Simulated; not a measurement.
# Na2Bi2Cs4Cl12, r2SCAN: a self-consistent calculation at fixed positions

Program: an electronic-structure code (development build), plane waves with its own PAW datasets. The cell is strained, with displaced atoms. It was generated, and needn't be a real material. It carries a charge of -1 e.

## Input

Lengths are in Å, energies in eV and positions fractional. Keys for the starting density, mixing and convergence are left out.

```yaml
crystal:
  lattice:
    - [-5.543704, 10.918089, 5.614486]
    - [5.540886, 0.107, 5.397669]
    - [5.504338, 5.367587, 0.143548]
  atoms:
    - { symbol: Na, position: [0.012014, 0.016297, 0.001355] }
    - { symbol: Na, position: [0.52468, 0.507294, 0.961185] }
    - { symbol: Bi, position: [0.249173, 0.77023, 0.467873] }
    - { symbol: Bi, position: [0.763819, 0.215207, 0.49769] }
    - { symbol: Cs, position: [0.127059, 0.407656, 0.23396] }
    - { symbol: Cs, position: [0.613039, 0.871431, 0.294689] }
    - { symbol: Cs, position: [0.366913, 0.099087, 0.790896] }
    - { symbol: Cs, position: [0.877912, 0.618151, 0.785858] }
    - { symbol: Cl, position: [0.384909, 0.63692, 0.249523] }
    - { symbol: Cl, position: [0.854086, 0.098494, 0.251577] }
    - { symbol: Cl, position: [0.119473, 0.863105, 0.226622] }
    - { symbol: Cl, position: [0.657882, 0.389087, 0.213879] }
    - { symbol: Cl, position: [0.135233, 0.865362, 0.677765] }
    - { symbol: Cl, position: [0.637937, 0.393107, 0.711261] }
    - { symbol: Cl, position: [0.379943, 0.6179, 0.723257] }
    - { symbol: Cl, position: [0.877712, 0.149257, 0.717408] }
    - { symbol: Cl, position: [0.121832, 0.393539, 0.738418] }
    - { symbol: Cl, position: [0.637532, 0.888763, 0.722037] }
    - { symbol: Cl, position: [0.37334, 0.131748, 0.201748] }
    - { symbol: Cl, position: [0.873087, 0.62941, 0.265197] }
kpoints:
  mp_grid: { grid: [2, 3, 3], shift: [0.0, 0.5, 0.0] }
magnetization:
  spin_polarized: false
scf:
  occupations: { method: fermi_dirac }
  lower_state_search: "off"
hamiltonian:
  pseudopotentials: { kind: paw }
  xc: r2scan
total_charge: -1
basis:
  ecutwfc: 500
```

## Result

- Free energy: -63573.7978 eV per cell, -3178.6899 eV per atom (its zero depends on the PAW datasets)
- Energy extrapolated to zero smearing: -63573.7092 eV per cell
- Valence electrons: 169
- k-points at the start of the run: 10
- Spin: not polarised

Electrons near each atom are the smooth valence density's integral over a sphere (radii in Å: Na 1.40, Bi 1.40, Cs 1.40, Cl 1.28). The spheres may overlap, only waves up to 11 Å⁻¹ are summed, and the values aren't ionic charges.

| Atom | Electrons |
|---|---|
| Na 1 | 8.38 |
| Na 2 | 8.28 |
| Bi 3 | 12.84 |
| Bi 4 | 12.81 |
| Cs 5 | 6.67 |
| Cs 6 | 6.69 |
| Cs 7 | 6.68 |
| Cs 8 | 6.68 |
| Cl 9 | 6.25 |
| Cl 10 | 6.29 |
| Cl 11 | 6.29 |
| Cl 12 | 6.26 |
| Cl 13 | 6.36 |
| Cl 14 | 6.24 |
| Cl 15 | 6.23 |
| Cl 16 | 6.30 |
| Cl 17 | 6.26 |
| Cl 18 | 6.31 |
| Cl 19 | 6.26 |
| Cl 20 | 6.23 |

Long-wave Fourier components of the smooth valence density, as the integral over the cell of the density times exp(-iG·r), in electrons:

| h k l | d, Å | Re | Im |
|---|---|---|---|
| 1 0 0 | 12.736 | 2.02 | 2.30 |
| 0 1 1 | 6.657 | -0.58 | -8.52 |
| 0 1 0 | 6.433 | 1.98 | 3.50 |
| 1 0 1 | 6.408 | -3.26 | -4.36 |
| 2 0 0 | 6.368 | -13.7 | -1.05 |
| 1 1 1 | 6.366 | -11.6 | -4.41 |
| 1 -1 0 | 6.195 | -12.8 | 1.21 |
| 0 0 1 | 6.141 | -10.9 | -1.62 |
| 1 -1 -1 | 5.523 | 37.7 | -13.2 |
| 2 0 1 | 5.382 | 37.2 | 5.17 |
| 1 1 0 | 5.376 | 37.2 | -4.00 |
| 2 1 1 | 5.056 | 2.97 | 1.57 |
| 2 -1 0 | 4.983 | -7.54 | 0.96 |
| 1 0 -1 | 4.938 | 0.26 | -0.40 |

This state isn't known to be the ground state.
